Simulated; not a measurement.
# F12Tb4, r2SCAN: a self-consistent calculation at fixed positions

Program: an electronic-structure code (development build), plane waves with its own PAW datasets. The cell is a known structure type with other elements put in, then strained and with its atoms displaced. It was generated, and needn't be a real material.

## Input

Lengths are in Å, energies in eV and positions fractional. Keys for the starting density, mixing and convergence are left out.

```yaml
crystal:
  lattice:
    - [6.487468, -0.042079, -0.122647]
    - [-0.045916, 6.968902, 0.167254]
    - [-0.087399, 0.109227, 4.685345]
  atoms:
    - { symbol: F, position: [0.012358, 0.243039, 0.891114] }
    - { symbol: F, position: [0.479685, 0.744161, 0.388322] }
    - { symbol: F, position: [0.522668, 0.26934, 0.558566] }
    - { symbol: F, position: [0.977081, 0.729844, 0.093276] }
    - { symbol: F, position: [0.1425, 0.085187, 0.404335] }
    - { symbol: F, position: [0.328027, 0.911245, 0.885112] }
    - { symbol: F, position: [0.682716, 0.42329, 0.135858] }
    - { symbol: F, position: [0.835664, 0.567689, 0.63155] }
    - { symbol: F, position: [0.824336, 0.92178, 0.649113] }
    - { symbol: F, position: [0.676187, 0.057875, 0.10076] }
    - { symbol: F, position: [0.330459, 0.584483, 0.913698] }
    - { symbol: F, position: [0.141325, 0.435203, 0.319479] }
    - { symbol: Tb, position: [0.363299, 0.220784, 0.064306] }
    - { symbol: Tb, position: [0.099526, 0.744104, 0.520552] }
    - { symbol: Tb, position: [0.827079, 0.244966, 0.467478] }
    - { symbol: Tb, position: [0.638049, 0.740066, 0.967113] }
kpoints:
  mp_grid: { grid: [3, 3, 4], shift: [0.5, 0.5, 0.0] }
magnetization:
  spin_polarized: false
scf:
  occupations: { method: fermi_dirac }
  lower_state_search: standard
hamiltonian:
  pseudopotentials: { kind: paw }
  xc: r2scan
basis:
  ecutwfc: 500
```

## Result

- Free energy: -49553.9561 eV per cell, -3097.1223 eV per atom (its zero depends on the PAW datasets)
- Valence electrons: 160
- Spin: not polarised

Electrons near each atom are the smooth valence density's integral over a sphere (radii in Å: F 0.96, Tb 1.40). The spheres may overlap, only waves up to 11 Å⁻¹ are summed, and the values aren't ionic charges.

| Atom | Electrons |
|---|---|
| F 1 | 6.74 |
| F 2 | 6.73 |
| F 3 | 6.78 |
| F 4 | 6.78 |
| F 5 | 6.75 |
| F 6 | 6.75 |
| F 7 | 6.79 |
| F 8 | 6.78 |
| F 9 | 6.78 |
| F 10 | 6.76 |
| F 11 | 6.74 |
| F 12 | 6.73 |
| Tb 13 | 16.47 |
| Tb 14 | 16.64 |
| Tb 15 | 16.80 |
| Tb 16 | 16.67 |

Long-wave Fourier components of the smooth valence density, as the integral over the cell of the density times exp(-iG·r), in electrons:

| h k l | d, Å | Re | Im |
|---|---|---|---|
| 0 1 0 | 6.963 | -0.17 | 1.60 |
| 1 0 0 | 6.484 | 2.45 | 7.13 |
| 1 -1 0 | 4.773 | -2.79 | -4.51 |
| 1 1 0 | 4.717 | -0.96 | 1.17 |
| 0 0 1 | 4.679 | 1.92 | -5.85 |
| 0 1 1 | 3.971 | -13.5 | 6.92 |
| 1 0 -1 | 3.863 | -26.3 | -7.48 |
| 0 1 -1 | 3.802 | 15.3 | 0.77 |
| 1 0 1 | 3.729 | -34.1 | -1.38 |
| 0 2 0 | 3.481 | -45.6 | -8.18 |
| 1 -1 -1 | 3.445 | 24.3 | 4.16 |
| 1 1 1 | 3.330 | -25.0 | -3.39 |
| 1 1 -1 | 3.314 | -30.6 | -7.29 |
| 1 -1 1 | 3.246 | 20.3 | 8.05 |

This state isn't known to be the ground state. Spin polarisation was switched off, and a magnetic state may lie much lower.
